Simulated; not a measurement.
# O2BNH4, r2SCAN: a self-consistent calculation at fixed positions

Program: an electronic-structure code (development build), plane waves with its own PAW datasets. The system is an isolated atom, molecule or cluster in a periodic box.

## Input

Lengths are in Å, energies in eV and positions fractional. Keys for the starting density, mixing and convergence are left out.

```yaml
crystal:
  lattice:
    - [8.506443, 0.0, 0.0]
    - [0.0, 11.102984, 0.0]
    - [0.0, 0.0, 10.237609]
  atoms:
    - { symbol: O, position: [0.56942051, 0.52437811, 0.539377727] }
    - { symbol: B, position: [0.522793744, 0.391110984, 0.547786055] }
    - { symbol: "N", position: [0.432536798, 0.579757758, 0.49701028] }
    - { symbol: O, position: [0.432986274, 0.596664906, 0.368736985] }
    - { symbol: H, position: [0.462615106, 0.35618026, 0.64223093] }
    - { symbol: H, position: [0.53227756, 0.329884268, 0.459527274] }
    - { symbol: H, position: [0.43057949, 0.670115732, 0.543164305] }
    - { symbol: H, position: [0.514797699, 0.661695087, 0.35776907] }
kpoints:
  mp_grid: { grid: [1, 1, 1], shift: [0.0, 0.0, 0.0] }
magnetization:
  spin_polarized: false
scf:
  occupations: { method: fermi_dirac }
  lower_state_search: "off"
hamiltonian:
  pseudopotentials: { kind: paw }
  xc: r2scan
basis:
  ecutwfc: 500
```

## Result

- Free energy: -1737.2846 eV per cell, -217.1606 eV per atom (its zero depends on the PAW datasets)
- Energy extrapolated to zero smearing: -1737.2846 eV per cell
- Valence electrons: 24
- k-points at the start of the run: 1
- Spin: not polarised

Electrons near each atom are the smooth valence density's integral over a sphere (radii in Å: O 0.95, B 1.15, N 1.02, H 0.66). The spheres may overlap, only waves up to 11 Å⁻¹ are summed, and the values aren't ionic charges.

| Atom | Electrons |
|---|---|
| O 1 | 5.93 |
| B 2 | 3.38 |
| N 3 | 5.73 |
| O 4 | 6.04 |
| H 5 | 0.83 |
| H 6 | 0.86 |
| H 7 | 0.83 |
| H 8 | 0.97 |

Long-wave Fourier components of the smooth valence density, as its integral over the cell times exp(-iG·r), in electrons:

| h k l | d, Å | Re | Im |
|---|---|---|---|
| 0 1 0 | 11.103 | -19.2 | 4.76 |
| 0 0 1 | 10.238 | -20.1 | -2.13 |
| 1 0 0 | 8.506 | -21.0 | -1.91 |
| 0 1 1 | 7.526 | 19.6 | -2.18 |
| 0 1 -1 | 7.526 | 12.9 | -5.17 |
| 1 1 0 | 6.753 | 19.1 | -2.80 |
| 1 -1 0 | 6.753 | 14.4 | 5.10 |
| 1 0 1 | 6.543 | 15.4 | 2.92 |
| 1 0 -1 | 6.543 | 19.6 | -0.75 |
| 1 1 1 | 5.637 | -17.2 | 0.05 |
| 1 1 -1 | 5.637 | -14.8 | 4.92 |
| 1 -1 1 | 5.637 | -7.38 | -3.71 |
| 1 -1 -1 | 5.637 | -17.1 | -3.40 |
| 0 2 0 | 5.551 | 8.80 | -8.21 |

This state isn't known to be the ground state.
